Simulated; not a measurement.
# Pr2Ge2S4O2, a composed functional: a self-consistent calculation at fixed positions

Program: an electronic-structure code (development build), plane waves with its own PAW datasets. The cell is a known structure type with other elements put in, at an estimated volume. It was generated, and needn't be a real material.

## Input

Lengths are in Å, energies in eV and positions fractional. Keys for the starting density, mixing and convergence are left out.

```yaml
crystal:
  lattice:
    - [3.935485, 0.0, 0.0]
    - [0.0, 3.940606, 0.0]
    - [0.0, 0.0, 12.526839]
  atoms:
    - { symbol: Pr, position: [0.25, 0.25, 0.09587] }
    - { symbol: Pr, position: [0.75, 0.75, 0.90413] }
    - { symbol: Ge, position: [0.25, 0.25, 0.6086] }
    - { symbol: Ge, position: [0.75, 0.75, 0.3914] }
    - { symbol: S, position: [0.25, 0.25, 0.4125] }
    - { symbol: S, position: [0.75, 0.75, 0.5875] }
    - { symbol: S, position: [0.25, 0.25, 0.7944] }
    - { symbol: S, position: [0.75, 0.75, 0.2056] }
    - { symbol: O, position: [0.75, 0.25, 0.0] }
    - { symbol: O, position: [0.25, 0.75, 0.0] }
kpoints:
  mp_grid: { grid: [5, 5, 2], shift: [0.5, 0.5, 0.0] }
magnetization:
  spin_polarized: false
scf:
  occupations: { method: fermi_dirac }
  lower_state_search: standard
hamiltonian:
  pseudopotentials: { kind: paw }
  xc: { exchange: r2scan, correlation: pbesol }
basis:
  ecutwfc: 500
```

## Result

- Free energy: -27318.5534 eV per cell, -2731.8553 eV per atom (its zero depends on the PAW datasets)
- Energy extrapolated to zero smearing: -27318.2622 eV per cell
- Valence electrons: 90
- k-points at the start of the run: 26 (the crystal's symmetry wasn't imposed)
- Spin: not polarised

Electrons near each atom are the smooth valence density's integral over a sphere (radii in Å: Pr 1.40, Ge 1.40, S 1.32, O 0.95). The spheres may overlap, only waves up to 11 Å⁻¹ are summed, and the values aren't ionic charges.

| Atom | Electrons |
|---|---|
| Pr 1 | 10.41 |
| Pr 2 | 10.41 |
| Ge 3 | 12.61 |
| Ge 4 | 12.61 |
| S 5 | 5.25 |
| S 6 | 5.25 |
| S 7 | 5.37 |
| S 8 | 5.37 |
| O 9 | 5.79 |
| O 10 | 5.79 |

Long-wave Fourier components of the smooth valence density, as its integral over the cell times exp(-iG·r), in electrons:

| h k l | d, Å | Re | Im |
|---|---|---|---|
| 0 0 1 | 12.527 | 4.28 | 0.00 |
| 0 0 2 | 6.263 | 19.8 | 0.00 |
| 0 0 3 | 4.176 | 11.7 | 0.00 |
| 0 1 1 | 3.759 | 8.51 | 0.00 |
| 0 1 -1 | 3.759 | -8.49 | 0.00 |
| 1 0 1 | 3.755 | 8.49 | 0.00 |
| 1 0 -1 | 3.755 | -8.51 | 0.00 |
| 0 1 2 | 3.335 | -22.7 | 0.00 |
| 0 1 -2 | 3.335 | 22.8 | 0.00 |
| 1 0 2 | 3.332 | -22.8 | 0.00 |
| 1 0 -2 | 3.332 | 22.7 | 0.00 |
| 0 0 4 | 3.132 | -18.0 | 0.00 |
| 0 1 3 | 2.866 | -1.70 | 0.00 |
| 0 1 -3 | 2.866 | 1.71 | 0.00 |

This state isn't known to be the ground state.
